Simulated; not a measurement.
# Mn2W2O7, a composed functional: a self-consistent calculation at fixed positions

Program: an electronic-structure code (development build), plane waves with its own PAW datasets. The cell is a crystal's, with a point defect. It was generated, and needn't be a real material.

## Input

Lengths are in Å, energies in eV and positions fractional. Keys for the starting density, mixing and convergence are left out.

```yaml
crystal:
  lattice:
    - [4.793906, 0.019356, 0.012518]
    - [0.023098, 5.831243, 0.059114]
    - [-0.085769, 0.050865, 4.957427]
  atoms:
    - { symbol: Mn, position: [0.5108, 0.70365, 0.263065] }
    - { symbol: Mn, position: [0.498853, 0.305198, 0.74661] }
    - { symbol: W, position: [0.008705, 0.192243, 0.243973] }
    - { symbol: W, position: [0.995351, 0.829813, 0.755186] }
    - { symbol: O, position: [0.190289, 0.096484, 0.912278] }
    - { symbol: O, position: [0.804597, 0.11111, 0.553789] }
    - { symbol: O, position: [0.805248, 0.894071, 0.063972] }
    - { symbol: O, position: [0.228166, 0.908079, 0.459421] }
    - { symbol: O, position: [0.754405, 0.366387, 0.101064] }
    - { symbol: O, position: [0.769459, 0.631375, 0.595912] }
    - { symbol: O, position: [0.257644, 0.615014, 0.892997] }
kpoints:
  mp_grid: { grid: [4, 3, 4], shift: [0.0, 0.5, 0.5] }
magnetization:
  spin_polarized: false
scf:
  occupations: { method: cold, width: 0.053 }
  lower_state_search: "off"
hamiltonian:
  pseudopotentials: { kind: paw }
  xc: { exchange: r2scan, correlation: pbe }
basis:
  ecutwfc: 500
```

## Result

- Free energy: -32572.9368 eV per cell, -2961.1761 eV per atom (its zero depends on the PAW datasets)
- Energy extrapolated to zero smearing: -32572.9374 eV per cell
- Valence electrons: 100
- k-points at the start of the run: 24
- Spin: not polarised

Electrons near each atom are the smooth valence density's integral over a sphere (radii in Å: Mn 1.40, W 1.40, O 0.95). The spheres may overlap, only waves up to 11 Å⁻¹ are summed, and the values aren't ionic charges.

| Atom | Electrons |
|---|---|
| Mn 1 | 14.18 |
| Mn 2 | 14.08 |
| W 3 | 13.15 |
| W 4 | 13.73 |
| O 5 | 5.85 |
| O 6 | 5.83 |
| O 7 | 5.84 |
| O 8 | 5.81 |
| O 9 | 5.85 |
| O 10 | 5.82 |
| O 11 | 5.72 |

Long-wave Fourier components of the smooth valence density, as its integral over the cell times exp(-iG·r), in electrons:

| h k l | d, Å | Re | Im |
|---|---|---|---|
| 0 1 0 | 5.830 | 7.31 | 2.95 |
| 0 0 1 | 4.957 | 2.74 | 4.45 |
| 1 0 0 | 4.793 | 2.19 | 5.49 |
| 0 1 1 | 3.815 | 1.35 | -4.37 |
| 0 1 -1 | 3.739 | -6.88 | -2.29 |
| 1 1 0 | 3.718 | 20.8 | -4.97 |
| 1 -1 0 | 3.688 | 16.7 | -2.57 |
| 1 0 -1 | 3.471 | -2.71 | -3.90 |
| 1 0 1 | 3.421 | 6.77 | -2.43 |
| 1 -1 -1 | 2.994 | -27.3 | -0.28 |
| 1 1 1 | 2.976 | -33.2 | 4.74 |
| 1 1 -1 | 2.972 | 31.9 | 3.36 |
| 1 -1 1 | 2.925 | 31.6 | 5.61 |
| 0 2 0 | 2.915 | -20.4 | -2.37 |

This state isn't known to be the ground state.
